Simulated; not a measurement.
# Cu4Se3K, a composed functional: a self-consistent calculation at fixed positions

Program: an electronic-structure code (development build), plane waves with its own PAW datasets. The cell is strained, with displaced atoms. It was generated, and needn't be a real material.

## Input

Lengths are in Å, energies in eV and positions fractional. Keys for the starting density, mixing and convergence are left out.

```yaml
crystal:
  lattice:
    - [4.03346, -0.020833, 0.131585]
    - [-0.020833, 4.086391, -0.133122]
    - [0.318257, -0.321972, 9.3364]
  atoms:
    - { symbol: Cu, position: [0.014929, 0.486552, 0.166748] }
    - { symbol: Cu, position: [0.501585, 0.976713, 0.160821] }
    - { symbol: Cu, position: [0.968433, 0.494872, 0.831422] }
    - { symbol: Cu, position: [0.479979, 0.99087, 0.848397] }
    - { symbol: Se, position: [0.508936, 0.513472, 0.996617] }
    - { symbol: Se, position: [0.036367, 0.016297, 0.301041] }
    - { symbol: Se, position: [0.980698, 0.999317, 0.706069] }
    - { symbol: K, position: [0.500261, 0.514691, 0.491581] }
kpoints:
  mp_grid: { grid: [3, 3, 1], shift: [0, 0, 0] }
magnetization:
  spin_polarized: false
scf:
  occupations: { method: fermi_dirac }
hamiltonian:
  pseudopotentials: { kind: paw }
  xc:
    exchange: pbe
    correlation: pbe
    exx: { coeff: 0.364, omega: 0.285 }
basis:
  ecutwfc: 420
```

## Result

The hybrid ran on the mesh above. Its free energy and density were then corrected to a 5×5×2 mesh, by adding the change that a PBE run showed between the two meshes.

- Free energy: -44451.4901 eV per cell, -5556.4363 eV per atom (its zero depends on the PAW datasets)
- Valence electrons: 133
- k-points at the start of the run: 5
- Spin: not polarised

Electrons near each atom are the smooth valence density's integral over a sphere (radii in Å: Cu 1.40, Se 1.40, K 1.40). The spheres may overlap, only waves up to 11 Å⁻¹ are summed, and the values aren't ionic charges.

| Atom | Electrons |
|---|---|
| Cu 1 | 18.57 |
| Cu 2 | 18.68 |
| Cu 3 | 18.71 |
| Cu 4 | 18.61 |
| Se 5 | 15.27 |
| Se 6 | 15.26 |
| Se 7 | 15.23 |
| K 8 | 7.85 |

Long-wave Fourier components of the smooth valence density, as its integral over the cell times exp(-iG·r), in electrons:

| h k l | d, Å | Re | Im |
|---|---|---|---|
| 0 0 1 | 9.306 | 36.6 | -0.40 |
| 0 0 2 | 4.653 | -32.2 | 2.83 |
| 0 1 0 | 4.079 | 6.54 | 1.82 |
| 1 0 0 | 4.027 | 5.99 | -0.83 |
| 0 1 -1 | 3.831 | -11.1 | 1.96 |
| 1 0 1 | 3.788 | -22.0 | 1.80 |
| 0 1 1 | 3.648 | -12.3 | 1.46 |
| 1 0 -1 | 3.609 | -9.01 | -0.05 |
| 0 1 -2 | 3.174 | -32.2 | 1.28 |
| 1 0 2 | 3.150 | -38.0 | -0.02 |
| 0 0 3 | 3.102 | -35.3 | 0.75 |
| 0 1 2 | 2.971 | -28.6 | 2.58 |
| 1 0 -2 | 2.950 | -37.0 | 2.40 |
| 1 -1 0 | 2.876 | -20.3 | 2.08 |

This state isn't known to be the ground state.
